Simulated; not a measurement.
# Br2N2Hf2, a composed functional +U: a self-consistent calculation at fixed positions

Program: an electronic-structure code (development build), plane waves with its own PAW datasets. The cell is strained, with displaced atoms. It was generated, and needn't be a real material.

## Input

Lengths are in Å, energies in eV and positions fractional. Keys for the starting density, mixing and convergence are left out.

```yaml
crystal:
  lattice:
    - [4.190214, 0.007102, -0.047541]
    - [0.006143, 3.673282, 0.02821]
    - [-0.099828, 0.068478, 8.811708]
  atoms:
    - { symbol: Br, position: [0.25444, 0.247861, 0.343954] }
    - { symbol: Br, position: [0.736752, 0.751342, 0.654642] }
    - { symbol: "N", position: [0.241828, 0.253737, 0.958221] }
    - { symbol: "N", position: [0.766187, 0.76447, 0.047324] }
    - { symbol: Hf, position: [0.260639, 0.760708, 0.103315] }
    - { symbol: Hf, position: [0.75976, 0.240879, 0.902224] }
kpoints:
  mp_grid: { grid: [4, 5, 2], shift: [0.5, 0.0, 0.5] }
magnetization:
  spin_polarized: false
scf:
  occupations: { method: cold, width: 0.0123 }
  lower_state_search: "off"
hamiltonian:
  pseudopotentials: { kind: paw }
  xc:
    exchange: { pbe: { weight: 1.0, kappa: 0.619, mu: 0.1586 } }
    correlation: { pbe: { weight: 1.0, beta: 0.0404 } }
  hubbard:
    projectors: all-electron-ortho-atomic
    sites: [{ species: Br, l: p, u_eff: 3.87 }]
basis:
  ecutwfc: 420
```

## Result

- Free energy: -37583.1203 eV per cell, -6263.8534 eV per atom (its zero depends on the PAW datasets)
- Energy extrapolated to zero smearing: -37583.1203 eV per cell
- Valence electrons: 76
- k-points at the start of the run: 20
- Spin: not polarised

Electrons near each atom are the smooth valence density's integral over a sphere (radii in Å: Br 1.40, N 1.02, Hf 1.40). The spheres may overlap, only waves up to 11 Å⁻¹ are summed, and the values aren't ionic charges.

| Atom | Electrons |
|---|---|
| Br 1 | 6.13 |
| Br 2 | 6.11 |
| N 3 | 4.97 |
| N 4 | 4.97 |
| Hf 5 | 24.02 |
| Hf 6 | 24.04 |

Eigenvalues of the Hubbard occupation matrices (for one spin):

- Br 1 4p: 0.88 0.89 0.95
- Br 2 4p: 0.88 0.89 0.95

Long-wave Fourier components of the smooth valence density, as its integral over the cell times exp(-iG·r), in electrons:

| h k l | d, Å | Re | Im |
|---|---|---|---|
| 0 0 1 | 8.809 | 41.5 | -0.87 |
| 0 0 2 | 4.405 | 16.6 | -0.75 |
| 1 0 0 | 4.189 | 0.07 | -0.02 |
| 1 0 -1 | 3.817 | 28.5 | -0.90 |
| 1 0 1 | 3.751 | -26.5 | 1.54 |
| 0 1 0 | 3.673 | 2.78 | -0.03 |
| 0 1 1 | 3.409 | 20.1 | -0.76 |
| 0 1 -1 | 3.372 | -15.9 | -0.18 |
| 1 0 -2 | 3.071 | 24.8 | -1.10 |
| 1 0 2 | 3.002 | -23.4 | 3.21 |
| 0 0 3 | 2.936 | -0.62 | 0.40 |
| 0 1 2 | 2.843 | 40.9 | -1.59 |
| 0 1 -2 | 2.800 | -38.8 | -0.81 |
| 1 1 0 | 2.767 | 21.3 | -1.86 |

This state isn't known to be the ground state.
